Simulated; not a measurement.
# KClO4, PBE: a self-consistent calculation at fixed positions

Program: an electronic-structure code (development build), plane waves with its own PAW datasets. The cell is a known structure type with other elements put in, at an estimated volume. It was generated, and needn't be a real material.

## Input

Lengths are in Å, energies in eV and positions fractional. Keys for the starting density, mixing and convergence are left out.

```yaml
crystal:
  lattice:
    - [0.0, 3.696426, 3.696426]
    - [3.696426, 0.0, 3.696426]
    - [3.696426, 3.696426, 0.0]
  atoms:
    - { symbol: K, position: [0.5, 0.5, 0.5] }
    - { symbol: Cl, position: [0.0, 0.0, 0.0] }
    - { symbol: O, position: [0.127, 0.127, 0.127] }
    - { symbol: O, position: [0.619, 0.127, 0.127] }
    - { symbol: O, position: [0.127, 0.127, 0.619] }
    - { symbol: O, position: [0.127, 0.619, 0.127] }
kpoints:
  mp_grid: { grid: [4, 4, 4], shift: [0.0, 0.0, 0.0] }
magnetization:
  spin_polarized: false
scf:
  occupations: { method: fermi_dirac }
  lower_state_search: "off"
hamiltonian:
  pseudopotentials: { kind: paw }
  xc: pbe
basis:
  ecutwfc: 420
```

## Result

- Free energy: -4878.8401 eV per cell, -813.1400 eV per atom (its zero depends on the PAW datasets)
- Energy extrapolated to zero smearing: -4878.8401 eV per cell
- Valence electrons: 40
- k-points at the start of the run: 8
- Spin: not polarised

Electrons near each atom are the smooth valence density's integral over a sphere (radii in Å: K 1.40, Cl 1.28, O 0.95). The spheres may overlap, only waves up to 11 Å⁻¹ are summed, and the values aren't ionic charges.

| Atom | Electrons |
|---|---|
| K 1 | 7.80 |
| Cl 2 | 8.11 |
| O 3 | 5.61 |
| O 4 | 5.61 |
| O 5 | 5.61 |
| O 6 | 5.61 |

Long-wave Fourier components of the smooth valence density, as its integral over the cell times exp(-iG·r), in electrons:

| h k l | d, Å | Re | Im |
|---|---|---|---|
| 0 1 0 | 4.268 | 5.07 | -7.61 |
| 1 0 0 | 4.268 | 5.07 | -7.61 |
| 0 0 1 | 4.268 | 5.07 | -7.61 |
| 1 1 1 | 4.268 | 5.07 | 7.61 |
| 1 1 0 | 3.696 | 9.44 | 0.00 |
| 0 1 1 | 3.696 | 9.44 | 0.00 |
| 1 0 1 | 3.696 | 9.44 | 0.00 |
| 1 -1 0 | 2.614 | 6.62 | 0.00 |
| 0 1 -1 | 2.614 | 6.62 | 0.00 |
| 1 0 -1 | 2.614 | 6.62 | 0.00 |
| 1 2 1 | 2.614 | 6.62 | 0.00 |
| 2 1 1 | 2.614 | 6.62 | 0.00 |
| 1 1 2 | 2.614 | 6.62 | 0.00 |
| 0 2 1 | 2.229 | -6.70 | -4.86 |

This state isn't known to be the ground state.
